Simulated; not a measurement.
# RbF3La, a composed functional: a self-consistent calculation at fixed positions

Program: an electronic-structure code (development build), plane waves with its own PAW datasets. The cell is a known structure type with other elements put in, at an estimated volume. It was generated, and needn't be a real material.

## Input

Lengths are in Å, energies in eV and positions fractional. Keys for the starting density, mixing and convergence are left out.

```yaml
crystal:
  lattice:
    - [4.519533, 0.0, 0.0]
    - [0.0, 4.519533, 0.0]
    - [0.0, 0.0, 4.519533]
  atoms:
    - { symbol: Rb, position: [0.0, 0.0, 0.0] }
    - { symbol: F, position: [0.5, 0.5, 0.0] }
    - { symbol: F, position: [0.0, 0.5, 0.5] }
    - { symbol: F, position: [0.5, 0.0, 0.5] }
    - { symbol: La, position: [0.5, 0.5, 0.5] }
kpoints:
  mp_grid: { grid: [2, 2, 2], shift: [0, 0, 0] }
magnetization:
  spin_polarized: false
scf:
  occupations: { method: gaussian, width: 0.0106 }
hamiltonian:
  pseudopotentials: { kind: paw }
  xc: { exchange: pbesol, correlation: pbesol, exx: { coeff: 0.188 } }
basis:
  ecutwfc: 420
```

## Result

The hybrid ran on the mesh above. Its free energy and density were then corrected to a 4×4×4 mesh, by adding the change that a PBEsol run showed between the two meshes.

- Free energy: -11824.4798 eV per cell, -2364.8960 eV per atom (its zero depends on the PAW datasets)
- Valence electrons: 41
- k-points at the start of the run: 4
- Spin: not polarised

Electrons near each atom are the smooth valence density's integral over a sphere (radii in Å: Rb 1.40, F 0.96, La 1.40). The spheres may overlap, only waves up to 11 Å⁻¹ are summed, and the values aren't ionic charges.

| Atom | Electrons |
|---|---|
| Rb 1 | 7.48 |
| F 2 | 6.77 |
| F 3 | 6.77 |
| F 4 | 6.77 |
| La 5 | 8.44 |

Long-wave Fourier components of the smooth valence density, as its integral over the cell times exp(-iG·r), in electrons:

| h k l | d, Å | Re | Im |
|---|---|---|---|
| 0 0 1 | 4.519 | -6.96 | 0.00 |
| 0 1 0 | 4.519 | -6.96 | 0.00 |
| 1 0 0 | 4.519 | -6.96 | 0.00 |
| 0 1 1 | 3.196 | 3.29 | 0.00 |
| 0 1 -1 | 3.196 | 3.29 | 0.00 |
| 1 0 1 | 3.196 | 3.29 | 0.00 |
| 1 0 -1 | 3.196 | 3.29 | 0.00 |
| 1 1 0 | 3.196 | 3.29 | 0.00 |
| 1 -1 0 | 3.196 | 3.29 | 0.00 |
| 1 1 1 | 2.609 | 15.4 | 0.00 |
| 1 1 -1 | 2.609 | 15.4 | 0.00 |
| 1 -1 1 | 2.609 | 15.4 | 0.00 |
| 1 -1 -1 | 2.609 | 15.4 | 0.00 |
| 0 0 2 | 2.260 | 18.4 | 0.00 |

This state isn't known to be the ground state.
